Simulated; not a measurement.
# YBa, PBE: a self-consistent calculation at fixed positions

Program: an electronic-structure code (development build), plane waves with its own PAW datasets. The cell is a known structure type with other elements put in, at an estimated volume. It was generated, and needn't be a real material.

## Input

Lengths are in Å, energies in eV and positions fractional. Keys for the starting density, mixing and convergence are left out.

```yaml
crystal:
  lattice:
    - [0.0, 3.185042, 3.185042]
    - [3.185042, 0.0, 3.185042]
    - [3.185042, 3.185042, 0.0]
  atoms:
    - { symbol: "Y", position: [0.0, 0.0, 0.0] }
    - { symbol: Ba, position: [0.5, 0.5, 0.5] }
kpoints:
  mp_grid: { grid: [5, 5, 5], shift: [0.0, 0.0, 0.0] }
magnetization:
  spin_polarized: false
scf:
  occupations: { method: fermi_dirac }
  lower_state_search: "off"
hamiltonian:
  pseudopotentials: { kind: paw }
  xc: pbe
basis:
  ecutwfc: 420
```

## Result

- Free energy: -9795.9833 eV per cell, -4897.9916 eV per atom (its zero depends on the PAW datasets)
- Energy extrapolated to zero smearing: -9795.9322 eV per cell
- Valence electrons: 21
- k-points at the start of the run: 10
- Spin: not polarised

Electrons near each atom are the smooth valence density's integral over a sphere (radii in Å: Y 1.40, Ba 1.40). The spheres may overlap, only waves up to 11 Å⁻¹ are summed, and the values aren't ionic charges.

| Atom | Electrons |
|---|---|
| Y 1 | 9.01 |
| Ba 2 | 7.59 |

Long-wave Fourier components of the smooth valence density, as its integral over the cell times exp(-iG·r), in electrons:

| h k l | d, Å | Re | Im |
|---|---|---|---|
| 0 0 1 | 3.678 | 1.72 | 0.00 |
| 0 1 0 | 3.678 | 1.72 | 0.00 |
| 1 0 0 | 3.678 | 1.72 | 0.00 |
| 1 1 1 | 3.678 | 1.72 | 0.00 |
| 0 1 1 | 3.185 | 9.18 | 0.00 |
| 1 0 1 | 3.185 | 9.18 | 0.00 |
| 1 1 0 | 3.185 | 9.18 | 0.00 |
| 0 1 -1 | 2.252 | 5.22 | 0.00 |
| 1 0 -1 | 2.252 | 5.22 | 0.00 |
| 1 1 2 | 2.252 | 5.22 | 0.00 |
| 1 2 1 | 2.252 | 5.22 | 0.00 |
| 1 -1 0 | 2.252 | 5.22 | 0.00 |
| 2 1 1 | 2.252 | 5.22 | 0.00 |
| 0 1 2 | 1.921 | 1.89 | 0.00 |

This state isn't known to be the ground state.
